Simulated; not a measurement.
# Sr2MnO4, a composed functional: a self-consistent calculation at fixed positions

Program: an electronic-structure code (development build), plane waves with its own PAW datasets. The cell matches entry 1008125 of the Crystallography Open Database, at 1.043 times its volume per atom.

## Input

Lengths are in Å, energies in eV and positions fractional. Keys for the starting density, mixing and convergence are left out.

```yaml
crystal:
  lattice:
    - [0.0, 3.840727, 0.0]
    - [3.840727, 0.0, 0.0]
    - [1.920363, 1.920363, -6.336642]
  atoms:
    - { symbol: Sr, position: [0.356, 0.356, 0.288] }
    - { symbol: Sr, position: [0.644, 0.644, 0.712] }
    - { symbol: Mn, position: [0.0, 0.0, 0.0] }
    - { symbol: O, position: [0.5, 0.0, 0.0] }
    - { symbol: O, position: [0.0, 0.5, 0.0] }
    - { symbol: O, position: [0.157, 0.157, 0.686] }
    - { symbol: O, position: [0.843, 0.843, 0.314] }
kpoints:
  mp_grid: { grid: [3, 3, 2], shift: [0, 0, 0] }
magnetization:
  spin_polarized: false
scf:
  occupations: { method: fermi_dirac }
hamiltonian:
  pseudopotentials: { kind: paw }
  xc: { exchange: pbe, correlation: pbe, exx: { coeff: 0.12 } }
basis:
  ecutwfc: 420
```

## Result

The hybrid ran on the mesh above. Its free energy and density were then corrected to a 5×5×3 mesh, by adding the change that a PBE run showed between the two meshes.

- Free energy: -13263.3996 eV per cell, -1894.7714 eV per atom (its zero depends on the PAW datasets)
- Valence electrons: 59
- k-points at the start of the run: 8
- Spin: not polarised

Electrons near each atom are the smooth valence density's integral over a sphere (radii in Å: Sr 1.40, Mn 1.40, O 0.95). The spheres may overlap, only waves up to 11 Å⁻¹ are summed, and the values aren't ionic charges.

| Atom | Electrons |
|---|---|
| Sr 1 | 8.08 |
| Sr 2 | 8.08 |
| Mn 3 | 15.55 |
| O 4 | 5.71 |
| O 5 | 5.71 |
| O 6 | 5.64 |
| O 7 | 5.64 |

Long-wave Fourier components of the smooth valence density, as its integral over the cell times exp(-iG·r), in electrons:

| h k l | d, Å | Re | Im |
|---|---|---|---|
| 0 0 1 | 6.337 | 16.6 | 0.00 |
| 0 1 0 | 3.676 | 9.83 | 0.00 |
| 0 1 1 | 3.676 | 9.83 | 0.00 |
| 1 0 0 | 3.676 | 9.83 | 0.00 |
| 1 0 1 | 3.676 | 9.83 | 0.00 |
| 0 0 2 | 3.168 | 4.40 | 0.00 |
| 0 1 -1 | 2.842 | 9.12 | 0.00 |
| 0 1 2 | 2.842 | 9.12 | 0.00 |
| 1 0 2 | 2.842 | 9.12 | 0.00 |
| 1 0 -1 | 2.842 | 9.12 | 0.00 |
| 1 1 1 | 2.716 | 17.9 | 0.00 |
| 1 -1 0 | 2.716 | 17.9 | 0.00 |
| 1 1 0 | 2.496 | -3.64 | 0.00 |
| 1 -1 1 | 2.496 | -3.63 | 0.00 |

This state isn't known to be the ground state.
